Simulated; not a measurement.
# Na4Hg2Sb2, PBE0: a self-consistent calculation at fixed positions

Program: an electronic-structure code (development build), plane waves with its own PAW datasets. The cell is a known structure type with other elements put in, at an estimated volume. It was generated, and needn't be a real material.

## Input

Lengths are in Å, energies in eV and positions fractional. Keys for the starting density, mixing and convergence are left out.

```yaml
crystal:
  lattice:
    - [4.774579, 4.060859, 0.0]
    - [4.774579, -4.060859, 0.0]
    - [0.0, 0.0, -5.93277]
  atoms:
    - { symbol: Na, position: [0.6752, 0.9706, 0.75] }
    - { symbol: Na, position: [0.3248, 0.0294, 0.25] }
    - { symbol: Na, position: [0.9706, 0.6752, 0.25] }
    - { symbol: Na, position: [0.0294, 0.3248, 0.75] }
    - { symbol: Hg, position: [0.5, 0.5, 0.0] }
    - { symbol: Hg, position: [0.5, 0.5, 0.5] }
    - { symbol: Sb, position: [0.2127, 0.7873, 0.75] }
    - { symbol: Sb, position: [0.7873, 0.2127, 0.25] }
kpoints:
  mp_grid: { grid: [2, 2, 2], shift: [0, 0, 0] }
magnetization:
  spin_polarized: false
scf:
  occupations: { method: fermi_dirac }
hamiltonian:
  pseudopotentials: { kind: paw }
  xc: pbe0
basis:
  ecutwfc: 420
```

## Result

The hybrid ran on the mesh above. Its free energy and density were then corrected to a 3×3×3 mesh, by adding the change that a PBE run showed between the two meshes.

- Free energy: -46552.5250 eV per cell, -5819.0656 eV per atom (its zero depends on the PAW datasets)
- Valence electrons: 106
- k-points at the start of the run: 6
- Spin: not polarised

Electrons near each atom are the smooth valence density's integral over a sphere (radii in Å: Na 1.40, Hg 1.40, Sb 1.40). The spheres may overlap, only waves up to 11 Å⁻¹ are summed, and the values aren't ionic charges.

| Atom | Electrons |
|---|---|
| Na 1 | 8.21 |
| Na 2 | 8.21 |
| Na 3 | 8.21 |
| Na 4 | 8.21 |
| Hg 5 | 18.64 |
| Hg 6 | 18.64 |
| Sb 7 | 13.10 |
| Sb 8 | 13.10 |

Long-wave Fourier components of the smooth valence density, as its integral over the cell times exp(-iG·r), in electrons:

| h k l | d, Å | Re | Im |
|---|---|---|---|
| 0 1 0 | 6.187 | -20.7 | 0.00 |
| 1 0 0 | 6.187 | -20.7 | 0.00 |
| 1 1 0 | 4.775 | 38.0 | 0.00 |
| 0 1 1 | 4.282 | -11.4 | 0.00 |
| 0 1 -1 | 4.282 | 11.4 | 0.00 |
| 1 0 1 | 4.282 | 11.4 | 0.00 |
| 1 0 -1 | 4.282 | -11.4 | 0.00 |
| 1 -1 0 | 4.061 | 2.49 | 0.00 |
| 1 -1 1 | 3.351 | -17.6 | 0.00 |
| 1 -1 -1 | 3.351 | 17.6 | 0.00 |
| 0 2 0 | 3.093 | 14.1 | 0.00 |
| 2 0 0 | 3.093 | 14.1 | 0.00 |
| 0 0 2 | 2.966 | -19.4 | 0.00 |
| 1 2 0 | 2.964 | -36.3 | 0.00 |

This state isn't known to be the ground state.
